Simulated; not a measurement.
# ZrSe2, PBE: a self-consistent calculation at fixed positions

Program: an electronic-structure code (development build), plane waves with its own PAW datasets. The cell is strained, with displaced atoms. It was generated, and needn't be a real material.

## Input

Lengths are in Å, energies in eV and positions fractional. Keys for the starting density, mixing and convergence are left out.

```yaml
crystal:
  lattice:
    - [1.847215, 3.070076, 0.038791]
    - [-1.82219, 3.055627, -0.022364]
    - [0.098556, 0.015285, 6.043036]
  atoms:
    - { symbol: Zr, position: [0.973238, 0.024233, 0.998776] }
    - { symbol: Se, position: [0.328816, 0.345792, 0.260811] }
    - { symbol: Se, position: [0.656465, 0.668944, 0.739674] }
kpoints:
  mp_grid: { grid: [6, 6, 3], shift: [0.0, 0.0, 0.0] }
magnetization:
  spin_polarized: false
scf:
  occupations: { method: gaussian, width: 0.0538 }
  lower_state_search: "off"
hamiltonian:
  pseudopotentials: { kind: paw }
  xc: pbe
basis:
  ecutwfc: 420
```

## Result

- Free energy: -15125.6738 eV per cell, -5041.8913 eV per atom (its zero depends on the PAW datasets)
- Energy extrapolated to zero smearing: -15125.6732 eV per cell
- Valence electrons: 44
- k-points at the start of the run: 56
- Spin: not polarised

Electrons near each atom are the smooth valence density's integral over a sphere (radii in Å: Zr 1.40, Se 1.40). The spheres may overlap, only waves up to 11 Å⁻¹ are summed, and the values aren't ionic charges.

| Atom | Electrons |
|---|---|
| Zr 1 | 10.22 |
| Se 2 | 15.19 |
| Se 3 | 15.20 |

Long-wave Fourier components of the smooth valence density, as its integral over the cell times exp(-iG·r), in electrons:

| h k l | d, Å | Re | Im |
|---|---|---|---|
| 0 0 1 | 6.040 | 7.82 | 0.08 |
| 1 0 0 | 3.158 | -5.48 | 0.52 |
| 0 1 0 | 3.136 | -5.72 | -0.41 |
| 1 1 0 | 3.063 | -4.08 | 0.10 |
| 0 0 2 | 3.020 | -15.8 | 0.16 |
| 1 0 1 | 2.835 | -11.9 | 0.20 |
| 0 1 -1 | 2.813 | 23.8 | -1.69 |
| 1 0 -1 | 2.764 | 23.5 | 1.72 |
| 0 1 1 | 2.755 | -11.5 | 0.03 |
| 1 1 1 | 2.737 | 24.0 | 0.09 |
| 1 1 -1 | 2.726 | -12.3 | 0.02 |
| 1 0 2 | 2.217 | 14.4 | 1.17 |
| 0 1 -2 | 2.204 | 10.9 | -0.92 |
| 1 1 2 | 2.156 | 9.39 | 0.09 |

This state isn't known to be the ground state.
